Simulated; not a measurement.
# Sc2Al2O3C2, r2SCAN: a self-consistent calculation at fixed positions

Program: an electronic-structure code (development build), plane waves with its own PAW datasets. The cell is a crystal's, with a point defect. It was generated, and needn't be a real material.

## Input

Lengths are in Å, energies in eV and positions fractional. Keys for the starting density, mixing and convergence are left out.

```yaml
crystal:
  lattice:
    - [1.697047, 2.918708, -0.012897]
    - [-1.720294, 2.932129, 0.043693]
    - [-0.166516, -1.895526, 10.399983]
  atoms:
    - { symbol: Sc, position: [0.015724, 0.990186, 0.003226] }
    - { symbol: Sc, position: [0.502802, 0.495408, 0.49881] }
    - { symbol: Al, position: [0.743388, 0.726477, 0.221512] }
    - { symbol: Al, position: [0.254574, 0.274449, 0.781772] }
    - { symbol: O, position: [0.194506, 0.200066, 0.597956] }
    - { symbol: O, position: [0.783254, 0.799704, 0.399585] }
    - { symbol: C, position: [0.618797, 0.616295, 0.859016] }
    - { symbol: C, position: [0.390374, 0.381698, 0.149397] }
    - { symbol: O, position: [0.853271, 0.047384, 0.685235] }
kpoints:
  mp_grid: { grid: [6, 6, 2], shift: [0.5, 0.5, 0.0] }
magnetization:
  spin_polarized: false
scf:
  occupations: { method: gaussian, width: 0.0978 }
  lower_state_search: "off"
hamiltonian:
  pseudopotentials: { kind: paw }
  xc: r2scan
basis:
  ecutwfc: 500
```

## Result

- Free energy: -7575.2263 eV per cell, -841.6918 eV per atom (its zero depends on the PAW datasets)
- Energy extrapolated to zero smearing: -7575.2219 eV per cell
- Valence electrons: 54
- k-points at the start of the run: 36
- Spin: not polarised

Electrons near each atom are the smooth valence density's integral over a sphere (radii in Å: Sc 1.40, Al 1.40, O 0.95, C 1.06). The spheres may overlap, only waves up to 11 Å⁻¹ are summed, and the values aren't ionic charges.

| Atom | Electrons |
|---|---|
| Sc 1 | 9.59 |
| Sc 2 | 9.62 |
| Al 3 | 2.79 |
| Al 4 | 2.97 |
| O 5 | 5.74 |
| O 6 | 5.78 |
| C 7 | 3.74 |
| C 8 | 3.81 |
| O 9 | 5.61 |

Long-wave Fourier components of the smooth valence density, as its integral over the cell times exp(-iG·r), in electrons:

| h k l | d, Å | Re | Im |
|---|---|---|---|
| 0 0 1 | 10.405 | -6.08 | 4.90 |
| 0 0 2 | 5.203 | 12.4 | -4.03 |
| 0 0 3 | 3.469 | 1.24 | -1.73 |
| 0 1 0 | 2.956 | 3.26 | -1.10 |
| 1 0 0 | 2.921 | 1.44 | 3.27 |
| 1 1 -1 | 2.910 | 0.70 | -4.20 |
| 1 0 -1 | 2.902 | 6.84 | -5.02 |
| 0 1 -1 | 2.890 | 1.76 | -2.76 |
| 1 1 0 | 2.881 | 8.07 | 1.94 |
| 0 1 1 | 2.799 | 10.1 | 4.75 |
| 1 0 1 | 2.730 | 6.56 | 0.67 |
| 1 1 -2 | 2.730 | 5.80 | 0.80 |
| 1 0 -2 | 2.684 | 7.65 | -0.08 |
| 1 1 1 | 2.659 | 8.25 | 2.15 |

This state isn't known to be the ground state.
